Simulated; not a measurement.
# Mo2Ta2Pb2, PBE: a self-consistent calculation at fixed positions

Program: an electronic-structure code (development build), plane waves with its own PAW datasets. The cell is a known structure type with other elements put in, at an estimated volume. It was generated, and needn't be a real material.

## Input

Lengths are in Å, energies in eV and positions fractional. Keys for the starting density, mixing and convergence are left out.

```yaml
crystal:
  lattice:
    - [3.602888, 0.0, 0.0]
    - [0.0, 3.602888, 0.0]
    - [0.0, 0.0, 9.121236]
  atoms:
    - { symbol: Mo, position: [0.0, 0.5, 0.9] }
    - { symbol: Mo, position: [0.5, 0.0, 0.1] }
    - { symbol: Ta, position: [0.0, 0.5, 0.335] }
    - { symbol: Ta, position: [0.5, 0.0, 0.665] }
    - { symbol: Pb, position: [0.0, 0.5, 0.617] }
    - { symbol: Pb, position: [0.5, 0.0, 0.383] }
kpoints:
  mp_grid: { grid: [5, 5, 2], shift: [0.5, 0.5, 0.0] }
magnetization:
  spin_polarized: false
scf:
  occupations: { method: methfessel_paxton, width: 0.0407 }
  lower_state_search: "off"
hamiltonian:
  pseudopotentials: { kind: paw }
  xc: pbe
basis:
  ecutwfc: 420
```

## Result

- Free energy: -53577.1945 eV per cell, -8929.5324 eV per atom (its zero depends on the PAW datasets)
- Energy extrapolated to zero smearing: -53577.1943 eV per cell
- Valence electrons: 82
- k-points at the start of the run: 12
- Spin: not polarised

Electrons near each atom are the smooth valence density's integral over a sphere (radii in Å: Mo 1.40, Ta 1.40, Pb 1.40). The spheres may overlap, only waves up to 11 Å⁻¹ are summed, and the values aren't ionic charges.

| Atom | Electrons |
|---|---|
| Mo 1 | 12.25 |
| Mo 2 | 12.25 |
| Ta 3 | 11.56 |
| Ta 4 | 11.56 |
| Pb 5 | 12.98 |
| Pb 6 | 12.98 |

Long-wave Fourier components of the smooth valence density, as its integral over the cell times exp(-iG·r), in electrons:

| h k l | d, Å | Re | Im |
|---|---|---|---|
| 0 0 1 | 9.121 | -10.2 | 0.00 |
| 0 0 2 | 4.561 | -0.46 | 0.00 |
| 0 1 1 | 3.351 | 0.00 | -8.43 |
| 0 1 -1 | 3.351 | 0.00 | 8.43 |
| 1 0 1 | 3.351 | 0.00 | 8.43 |
| 1 0 -1 | 3.351 | 0.00 | -8.43 |
| 0 0 3 | 3.040 | 17.5 | 0.00 |
| 0 1 2 | 2.827 | 0.00 | -10.3 |
| 0 1 -2 | 2.827 | 0.00 | 10.3 |
| 1 0 2 | 2.827 | 0.00 | 10.3 |
| 1 0 -2 | 2.827 | 0.00 | -10.3 |
| 1 1 0 | 2.548 | -35.4 | 0.00 |
| 1 -1 0 | 2.548 | -35.4 | 0.00 |
| 1 1 1 | 2.454 | 4.11 | 0.00 |

This state isn't known to be the ground state.
